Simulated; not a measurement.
# Os2O6Rb2, LDA: a self-consistent calculation at fixed positions

Program: an electronic-structure code (development build), plane waves with its own PAW datasets. The cell is a known structure type with other elements put in, at an estimated volume. It was generated, and needn't be a real material.

## Input

Lengths are in Å, energies in eV and positions fractional. Keys for the starting density, mixing and convergence are left out.

```yaml
crystal:
  lattice:
    - [3.94193361, 0.0, 0.0]
    - [0.0, 3.94193361, 0.0]
    - [0.0, 0.0, 7.88386722]
  atoms:
    - { symbol: Os, position: [0.0, 0.0, 0.0], spin: 3.0 }
    - { symbol: Os, position: [0.0, 0.0, 0.5], spin: 3.0 }
    - { symbol: O, position: [0.5, 0.0, 0.0] }
    - { symbol: O, position: [0.5, 0.0, 0.5] }
    - { symbol: O, position: [0.0, 0.5, 0.0] }
    - { symbol: O, position: [0.0, 0.5, 0.5] }
    - { symbol: O, position: [0.0, 0.0, 0.25] }
    - { symbol: O, position: [0.0, 0.0, 0.75] }
    - { symbol: Rb, position: [0.5, 0.5, 0.25] }
    - { symbol: Rb, position: [0.5, 0.5, 0.75] }
kpoints:
  mp_grid: { grid: [5, 5, 3], shift: [0.5, 0.5, 0.5] }
magnetization:
  spin_polarized: true
scf:
  occupations: { method: fermi_dirac, width: 0.0398 }
hamiltonian:
  pseudopotentials: { kind: paw }
  xc: lda
basis:
  ecutwfc: 420
```

## Result

- Free energy: -31907.9248 eV per cell, -3190.7925 eV per atom (its zero depends on the PAW datasets)
- Energy extrapolated to zero smearing: -31907.9091 eV per cell
- Valence electrons: 86
- k-points at the start of the run: 12
- Spin: collinear, with every site's spin moment under 0.01 μB

Electrons near each atom are the smooth valence density's integral over a sphere (radii in Å: Os 1.40, O 0.95, Rb 1.40). The spheres may overlap, only waves up to 11 Å⁻¹ are summed, and the values aren't ionic charges.

| Atom | Electrons |
|---|---|
| Os 1 | 15.41 |
| Os 2 | 15.41 |
| O 3 | 5.70 |
| O 4 | 5.70 |
| O 5 | 5.70 |
| O 6 | 5.70 |
| O 7 | 5.69 |
| O 8 | 5.69 |
| Rb 9 | 7.60 |
| Rb 10 | 7.60 |

Long-wave Fourier components of the smooth valence density, as its integral over the cell times exp(-iG·r), in electrons:

| h k l | d, Å | Re | Im |
|---|---|---|---|
| 0 0 2 | 3.942 | 21.0 | 0.00 |
| 0 1 0 | 3.942 | 20.9 | 0.00 |
| 1 0 0 | 3.942 | 20.9 | 0.00 |
| 0 1 2 | 2.787 | 15.5 | 0.00 |
| 0 1 -2 | 2.787 | 15.5 | 0.00 |
| 1 0 2 | 2.787 | 15.5 | 0.00 |
| 1 0 -2 | 2.787 | 15.5 | 0.00 |
| 1 1 0 | 2.787 | 15.4 | 0.00 |
| 1 -1 0 | 2.787 | 15.4 | 0.00 |
| 1 1 2 | 2.276 | -13.5 | 0.00 |
| 1 1 -2 | 2.276 | -13.5 | 0.00 |
| 1 -1 2 | 2.276 | -13.5 | 0.00 |
| 1 -1 -2 | 2.276 | -13.5 | 0.00 |
| 0 0 4 | 1.971 | 30.8 | 0.00 |

This state isn't known to be the ground state.
